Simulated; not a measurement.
# FB, PBE: a self-consistent calculation at fixed positions

Program: an electronic-structure code (development build), plane waves with its own PAW datasets. The cell is a known structure type with other elements put in, at an estimated volume. It was generated, and needn't be a real material.

## Input

Lengths are in Å, energies in eV and positions fractional. Keys for the starting density, mixing and convergence are left out.

```yaml
crystal:
  lattice:
    - [0.0, 2.076743, 2.076743]
    - [2.076743, 0.0, 2.076743]
    - [2.076743, 2.076743, 0.0]
  atoms:
    - { symbol: F, position: [0.0, 0.0, 0.0] }
    - { symbol: B, position: [0.5, 0.5, 0.5] }
kpoints:
  mp_grid: { grid: [7, 7, 7], shift: [0.0, 0.0, 0.0] }
magnetization:
  spin_polarized: false
scf:
  occupations: { method: cold, width: 0.0519 }
  lower_state_search: "off"
hamiltonian:
  pseudopotentials: { kind: paw }
  xc: pbe
basis:
  ecutwfc: 420
```

## Result

- Free energy: -958.9831 eV per cell, -479.4915 eV per atom (its zero depends on the PAW datasets)
- Energy extrapolated to zero smearing: -958.9833 eV per cell
- Valence electrons: 10
- k-points at the start of the run: 20
- Spin: not polarised

Electrons near each atom are the smooth valence density's integral over a sphere (radii in Å: F 0.96, B 1.15). The spheres may overlap, only waves up to 11 Å⁻¹ are summed, and the values aren't ionic charges.

| Atom | Electrons |
|---|---|
| F 1 | 6.65 |
| B 2 | 2.14 |

Long-wave Fourier components of the smooth valence density, as its integral over the cell times exp(-iG·r), in electrons:

| h k l | d, Å | Re | Im |
|---|---|---|---|
| 0 0 1 | 2.398 | 3.93 | 0.00 |
| 0 1 0 | 2.398 | 3.93 | 0.00 |
| 1 0 0 | 2.398 | 3.93 | 0.00 |
| 1 1 1 | 2.398 | 3.93 | 0.00 |
| 0 1 1 | 2.077 | 4.56 | 0.00 |
| 1 0 1 | 2.077 | 4.56 | 0.00 |
| 1 1 0 | 2.077 | 4.56 | 0.00 |
| 1 2 1 | 1.468 | 2.58 | 0.00 |
| 2 1 1 | 1.468 | 2.58 | 0.00 |
| 0 1 -1 | 1.468 | 2.58 | 0.00 |
| 1 0 -1 | 1.468 | 2.58 | 0.00 |
| 1 1 2 | 1.468 | 2.58 | 0.00 |
| 1 -1 0 | 1.468 | 2.58 | 0.00 |
| 0 1 2 | 1.252 | 1.87 | 0.00 |

This state isn't known to be the ground state.
